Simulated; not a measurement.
# Sb5Mn5Pd10, PBE: a self-consistent calculation at fixed positions

Program: an electronic-structure code (development build), plane waves with its own PAW datasets. The cell is a slab in vacuum. It was generated, and needn't be a real material.

## Input

Lengths are in Å, energies in eV and positions fractional. Keys for the starting density, mixing and convergence are left out.

```yaml
crystal:
  lattice:
    - [4.659653, 0.0, 0.0]
    - [2.33291, 4.030364, 0.0]
    - [0.0, 0.0, 27.931066]
  atoms:
    - { symbol: Sb, position: [0.035164, 0.057665, 0.017662] }
    - { symbol: Sb, position: [0.376671, 0.374414, 0.151671] }
    - { symbol: Sb, position: [0.716831, 0.698325, 0.287147] }
    - { symbol: Sb, position: [0.044742, 0.051184, 0.425337] }
    - { symbol: Sb, position: [0.388815, 0.35333, 0.56215] }
    - { symbol: Mn, position: [0.704899, 0.711224, 0.085363] }
    - { symbol: Mn, position: [0.041147, 0.043495, 0.220511] }
    - { symbol: Mn, position: [0.379156, 0.370933, 0.357463] }
    - { symbol: Mn, position: [0.712928, 0.700942, 0.492624] }
    - { symbol: Mn, position: [0.041009, 0.052419, 0.629692] }
    - { symbol: Pd, position: [0.378528, 0.380797, 0.049638] }
    - { symbol: Pd, position: [0.704099, 0.704138, 0.186327] }
    - { symbol: Pd, position: [0.040624, 0.050702, 0.321976] }
    - { symbol: Pd, position: [0.391956, 0.365555, 0.459263] }
    - { symbol: Pd, position: [0.724404, 0.701506, 0.594287] }
    - { symbol: Pd, position: [0.045776, 0.02821, 0.120307] }
    - { symbol: Pd, position: [0.37165, 0.379389, 0.255014] }
    - { symbol: Pd, position: [0.712227, 0.71, 0.391355] }
    - { symbol: Pd, position: [0.045913, 0.037806, 0.526679] }
    - { symbol: Pd, position: [0.374144, 0.378728, 0.664565] }
kpoints:
  mp_grid: { grid: [5, 5, 1], shift: [0.0, 0.0, 0.0] }
magnetization:
  spin_polarized: false
scf:
  occupations: { method: fermi_dirac }
  lower_state_search: "off"
hamiltonian:
  pseudopotentials: { kind: paw }
  xc: pbe
basis:
  ecutwfc: 420
```

## Result

- Free energy: -121636.9625 eV per cell, -6081.8481 eV per atom (its zero depends on the PAW datasets)
- Energy extrapolated to zero smearing: -121636.0921 eV per cell
- Valence electrons: 330
- k-points at the start of the run: 13
- Spin: not polarised

Electrons near each atom are the smooth valence density's integral over a sphere (radii in Å: Sb 1.40, Mn 1.40, Pd 1.40). The spheres may overlap, only waves up to 11 Å⁻¹ are summed, and the values aren't ionic charges.

| Atom | Electrons |
|---|---|
| Sb 1 | 12.95 |
| Sb 2 | 13.06 |
| Sb 3 | 13.06 |
| Sb 4 | 13.06 |
| Sb 5 | 13.04 |
| Mn 6 | 14.04 |
| Mn 7 | 14.11 |
| Mn 8 | 14.08 |
| Mn 9 | 14.10 |
| Mn 10 | 13.96 |
| Pd 11 | 17.19 |
| Pd 12 | 17.25 |
| Pd 13 | 17.23 |
| Pd 14 | 17.25 |
| Pd 15 | 17.18 |
| Pd 16 | 17.26 |
| Pd 17 | 17.25 |
| Pd 18 | 17.24 |
| Pd 19 | 17.24 |
| Pd 20 | 16.99 |

Long-wave Fourier components of the smooth valence density, as its integral over the cell times exp(-iG·r), in electrons:

| h k l | d, Å | Re | Im |
|---|---|---|---|
| 0 0 1 | 27.931 | -70.2 | -109 |
| 0 0 2 | 13.966 | 27.6 | -63.4 |
| 0 0 3 | 9.310 | 5.40 | -1.36 |
| 0 0 4 | 6.983 | -17.9 | -19.2 |
| 0 0 5 | 5.586 | 5.93 | -26.9 |
| 0 0 6 | 4.655 | 5.80 | -1.80 |
| 1 1 0 | 4.035 | 9.37 | 5.60 |
| 1 0 0 | 4.033 | 1.39 | -9.58 |
| 0 1 0 | 4.030 | 0.04 | -15.1 |
| 1 1 1 | 3.994 | 0.57 | -0.01 |
| 1 1 -1 | 3.994 | 14.6 | -1.53 |
| 1 0 1 | 3.991 | 9.63 | -7.10 |
| 1 0 -1 | 3.991 | -1.34 | -2.22 |
| 0 0 7 | 3.990 | -12.0 | -7.06 |

This state isn't known to be the ground state.
